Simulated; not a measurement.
# Os2Se6Ta2, PBE: a self-consistent calculation at fixed positions

Program: an electronic-structure code (development build), plane waves with its own PAW datasets. The cell is a known structure type with other elements put in, at an estimated volume. It was generated, and needn't be a real material.

## Input

Lengths are in Å, energies in eV and positions fractional. Keys for the starting density, mixing and convergence are left out.

```yaml
crystal:
  lattice:
    - [3.506697, 0.0, 0.0]
    - [1.753348, -7.303653, 0.0]
    - [0.0, 0.0, -8.049768]
  atoms:
    - { symbol: Os, position: [0.998, 0.004, 0.75] }
    - { symbol: Os, position: [0.002, 0.996, 0.25] }
    - { symbol: Se, position: [0.893, 0.214, 0.015] }
    - { symbol: Se, position: [0.107, 0.786, 0.515] }
    - { symbol: Se, position: [0.675, 0.65, 0.836] }
    - { symbol: Se, position: [0.325, 0.35, 0.336] }
    - { symbol: Ta, position: [0.2621, 0.4758, 0.012] }
    - { symbol: Ta, position: [0.7379, 0.5242, 0.512] }
    - { symbol: Se, position: [0.668, 0.664, 0.186] }
    - { symbol: Se, position: [0.332, 0.336, 0.686] }
kpoints:
  mp_grid: { grid: [5, 3, 3], shift: [0.0, 0.0, 0.5] }
magnetization:
  spin_polarized: false
scf:
  occupations: { method: fermi_dirac, width: 0.1067 }
  lower_state_search: "off"
hamiltonian:
  pseudopotentials: { kind: paw }
  xc: pbe
basis:
  ecutwfc: 420
```

## Result

- Free energy: -75444.4381 eV per cell, -7544.4438 eV per atom (its zero depends on the PAW datasets)
- Energy extrapolated to zero smearing: -75444.1977 eV per cell
- Valence electrons: 154
- k-points at the start of the run: 16
- Spin: not polarised

Electrons near each atom are the smooth valence density's integral over a sphere (radii in Å: Os 1.40, Se 1.40, Ta 1.40). The spheres may overlap, only waves up to 11 Å⁻¹ are summed, and the values aren't ionic charges.

| Atom | Electrons |
|---|---|
| Os 1 | 14.40 |
| Os 2 | 14.40 |
| Se 3 | 15.26 |
| Se 4 | 15.26 |
| Se 5 | 15.14 |
| Se 6 | 15.14 |
| Ta 7 | 11.31 |
| Ta 8 | 11.31 |
| Se 9 | 15.10 |
| Se 10 | 15.10 |

Long-wave Fourier components of the smooth valence density, as its integral over the cell times exp(-iG·r), in electrons:

| h k l | d, Å | Re | Im |
|---|---|---|---|
| 0 1 0 | 7.304 | -19.6 | 0.00 |
| 0 1 1 | 5.409 | 0.52 | -9.20 |
| 0 1 -1 | 5.409 | -0.52 | -9.20 |
| 0 0 2 | 4.025 | -10.5 | -3.22 |
| 0 2 0 | 3.652 | -3.99 | 0.00 |
| 0 1 2 | 3.525 | -15.6 | -2.28 |
| 0 1 -2 | 3.525 | -15.6 | 2.28 |
| 1 0 0 | 3.410 | 15.4 | 0.00 |
| 1 1 0 | 3.410 | 15.4 | 0.00 |
| 0 2 1 | 3.326 | 0.45 | -24.9 |
| 0 2 -1 | 3.326 | -0.45 | -24.9 |
| 1 0 1 | 3.140 | 0.84 | 18.0 |
| 1 0 -1 | 3.140 | -0.84 | 18.0 |
| 1 1 1 | 3.140 | -0.84 | -18.0 |

This state isn't known to be the ground state.
